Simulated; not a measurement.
# C4O4, a composed functional: a self-consistent calculation at fixed positions

Program: an electronic-structure code (development build), plane waves with its own PAW datasets. The cell is strained, with displaced atoms. It was generated, and needn't be a real material.

## Input

Lengths are in Å, energies in eV and positions fractional. Keys for the starting density, mixing and convergence are left out.

```yaml
crystal:
  lattice:
    - [5.47630678, -0.00658469, -0.00562876]
    - [-0.00658469, 5.53189421, -0.00909551]
    - [-0.00562876, -0.00909551, 5.50853698]
  atoms:
    - { symbol: C, position: [0.96186299, 0.96119392, 0.95621865] }
    - { symbol: C, position: [0.54723821, 0.04954139, 0.46072297] }
    - { symbol: C, position: [0.46328018, 0.54681049, 0.04367857] }
    - { symbol: C, position: [0.0382552, 0.46282528, 0.54801629] }
    - { symbol: O, position: [0.0674087, 0.05701843, 0.07657686] }
    - { symbol: O, position: [0.43145895, 0.93584856, 0.5643941] }
    - { symbol: O, position: [0.56094862, 0.44688422, 0.92817179] }
    - { symbol: O, position: [0.93110126, 0.56556766, 0.43433119] }
kpoints:
  mp_grid: { grid: [2, 2, 2], shift: [0, 0, 0] }
magnetization:
  spin_polarized: false
scf:
  occupations: { method: fermi_dirac, width: 0.0676 }
hamiltonian:
  pseudopotentials: { kind: paw }
  xc:
    exchange: pbe
    correlation: pbe
    exx: { coeff: 0.128, omega: 0.304 }
basis:
  ecutwfc: 420
```

## Result

The hybrid ran on the mesh above. Its free energy and density were then corrected to a 4×3×3 mesh, by adding the change that a PBE run showed between the two meshes.

- Free energy: -3262.5007 eV per cell, -407.8126 eV per atom (its zero depends on the PAW datasets)
- Valence electrons: 40
- k-points at the start of the run: 8
- Spin: not polarised

Electrons near each atom are the smooth valence density's integral over a sphere (radii in Å: C 1.06, O 0.95). The spheres may overlap, only waves up to 11 Å⁻¹ are summed, and the values aren't ionic charges.

| Atom | Electrons |
|---|---|
| C 1 | 5.39 |
| C 2 | 5.16 |
| C 3 | 5.56 |
| C 4 | 5.35 |
| O 5 | 6.23 |
| O 6 | 6.15 |
| O 7 | 6.29 |
| O 8 | 6.22 |

Long-wave Fourier components of the smooth valence density, as its integral over the cell times exp(-iG·r), in electrons:

| h k l | d, Å | Re | Im |
|---|---|---|---|
| 0 1 0 | 5.532 | -0.07 | 0.61 |
| 0 0 1 | 5.508 | -0.28 | 0.00 |
| 1 0 0 | 5.476 | -0.05 | 0.01 |
| 0 1 -1 | 3.910 | -0.04 | -3.03 |
| 0 1 1 | 3.897 | -0.11 | -4.11 |
| 1 -1 0 | 3.897 | 0.40 | -4.60 |
| 1 0 -1 | 3.888 | -0.07 | 4.27 |
| 1 1 0 | 3.887 | 0.42 | -4.61 |
| 1 0 1 | 3.880 | -0.21 | -4.82 |
| 1 -1 1 | 3.182 | 22.1 | -0.57 |
| 1 1 -1 | 3.182 | 22.1 | -0.89 |
| 1 -1 -1 | 3.180 | 22.4 | 1.41 |
| 1 1 1 | 3.170 | 21.8 | 0.37 |
| 0 2 0 | 2.766 | 18.7 | -0.64 |

This state isn't known to be the ground state.
